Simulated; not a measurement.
# Ge2S2Zr2, r2SCAN: a self-consistent calculation at fixed positions

Program: an electronic-structure code (development build), plane waves with its own PAW datasets. The cell is a known structure type with other elements put in, at an estimated volume. It was generated, and needn't be a real material.

## Input

Lengths are in Å, energies in eV and positions fractional. Keys for the starting density, mixing and convergence are left out.

```yaml
crystal:
  lattice:
    - [3.598734, 0.0, 0.0]
    - [0.0, 3.598734, 0.0]
    - [0.0, 0.0, 8.004531]
  atoms:
    - { symbol: Ge, position: [0.0, 0.0, 0.0] }
    - { symbol: Ge, position: [0.5, 0.5, 0.0] }
    - { symbol: S, position: [0.0, 0.5, 0.628] }
    - { symbol: S, position: [0.5, 0.0, 0.372] }
    - { symbol: Zr, position: [0.0, 0.5, 0.249] }
    - { symbol: Zr, position: [0.5, 0.0, 0.751] }
kpoints:
  mp_grid: { grid: [5, 5, 3], shift: [0.0, 0.0, 0.0] }
magnetization:
  spin_polarized: false
scf:
  occupations: { method: gaussian, width: 0.0134 }
  lower_state_search: "off"
hamiltonian:
  pseudopotentials: { kind: paw }
  xc: r2scan
basis:
  ecutwfc: 500
```

## Result

- Free energy: -18814.4934 eV per cell, -3135.7489 eV per atom (its zero depends on the PAW datasets)
- Energy extrapolated to zero smearing: -18814.4932 eV per cell
- Valence electrons: 64
- k-points at the start of the run: 12
- Spin: not polarised

Electrons near each atom are the smooth valence density's integral over a sphere (radii in Å: Ge 1.40, S 1.32, Zr 1.40). The spheres may overlap, only waves up to 11 Å⁻¹ are summed, and the values aren't ionic charges.

| Atom | Electrons |
|---|---|
| Ge 1 | 13.55 |
| Ge 2 | 13.55 |
| S 3 | 5.41 |
| S 4 | 5.41 |
| Zr 5 | 10.09 |
| Zr 6 | 10.09 |

Long-wave Fourier components of the smooth valence density, as its integral over the cell times exp(-iG·r), in electrons:

| h k l | d, Å | Re | Im |
|---|---|---|---|
| 0 0 1 | 8.005 | 19.0 | 0.00 |
| 0 0 2 | 4.002 | 6.52 | 0.00 |
| 0 1 1 | 3.282 | 0.00 | 8.59 |
| 0 1 -1 | 3.282 | 0.00 | -8.59 |
| 1 0 1 | 3.282 | 0.00 | -8.59 |
| 1 0 -1 | 3.282 | 0.00 | 8.59 |
| 0 1 2 | 2.676 | 0.00 | 4.52 |
| 0 1 -2 | 2.676 | 0.00 | -4.52 |
| 1 0 2 | 2.676 | 0.00 | -4.52 |
| 1 0 -2 | 2.676 | 0.00 | 4.52 |
| 0 0 3 | 2.668 | 20.7 | 0.00 |
| 1 1 0 | 2.545 | 4.32 | 0.00 |
| 1 -1 0 | 2.545 | 4.32 | 0.00 |
| 1 1 1 | 2.425 | 19.2 | 0.00 |

This state isn't known to be the ground state.
